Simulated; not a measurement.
# MgF5, PBE: a self-consistent calculation at fixed positions

Program: an electronic-structure code (development build), plane waves with its own PAW datasets. The system is an isolated atom, molecule or cluster in a periodic box.

## Input

Lengths are in Å, energies in eV and positions fractional. Keys for the starting density, mixing and convergence are left out.

```yaml
crystal:
  lattice:
    - [12.185927, 0.0, 0.0]
    - [0.0, 12.185927, 0.0]
    - [0.0, 0.0, 12.185927]
  atoms:
    - { symbol: Mg, position: [0.5, 0.5, 0.5] }
    - { symbol: F, position: [0.664537753, 0.5, 0.5] }
    - { symbol: F, position: [0.417731124, 0.642493874, 0.5] }
    - { symbol: F, position: [0.417731124, 0.357506126, 0.5] }
    - { symbol: F, position: [0.5, 0.5, 0.664537753] }
    - { symbol: F, position: [0.5, 0.5, 0.335462247] }
  symmetry: { detect: false, time_reversal: true }
kpoints:
  mp_grid: { grid: [1, 1, 1], shift: [0.0, 0.0, 0.0] }
magnetization:
  spin_polarized: false
scf:
  occupations: { method: fermi_dirac }
  lower_state_search: "off"
hamiltonian:
  pseudopotentials: { kind: paw }
  xc: pbe
total_charge: -1
basis:
  ecutwfc: 420
```

## Result

- Free energy: -5966.5075 eV per cell, -994.4179 eV per atom (its zero depends on the PAW datasets)
- Energy extrapolated to zero smearing: -5966.2557 eV per cell
- Valence electrons: 46
- k-points at the start of the run: 1
- Spin: not polarised

Electrons near each atom are the smooth valence density's integral over a sphere (radii in Å: Mg 1.40, F 0.96). The spheres may overlap, only waves up to 11 Å⁻¹ are summed, and the values aren't ionic charges.

| Atom | Electrons |
|---|---|
| Mg 1 | 9.55 |
| F 2 | 6.54 |
| F 3 | 6.54 |
| F 4 | 6.54 |
| F 5 | 6.52 |
| F 6 | 6.52 |

Long-wave Fourier components of the smooth valence density, as its integral over the cell times exp(-iG·r), in electrons:

| h k l | d, Å | Re | Im |
|---|---|---|---|
| 0 0 1 | 12.186 | -38.0 | 0.00 |
| 0 1 0 | 12.186 | -39.6 | 0.00 |
| 1 0 0 | 12.186 | -39.6 | -0.94 |
| 0 1 1 | 8.617 | 31.9 | 0.00 |
| 0 1 -1 | 8.617 | 31.9 | 0.00 |
| 1 0 1 | 8.617 | 31.9 | 0.92 |
| 1 0 -1 | 8.617 | 31.9 | 0.92 |
| 1 1 0 | 8.617 | 34.2 | -1.72 |
| 1 -1 0 | 8.617 | 34.2 | -1.72 |
| 1 1 1 | 7.035 | -26.8 | 1.69 |
| 1 1 -1 | 7.035 | -26.8 | 1.69 |
| 1 -1 1 | 7.035 | -26.8 | 1.69 |
| 1 -1 -1 | 7.035 | -26.8 | 1.69 |
| 0 0 2 | 6.093 | 22.4 | 0.00 |

This state isn't known to be the ground state.
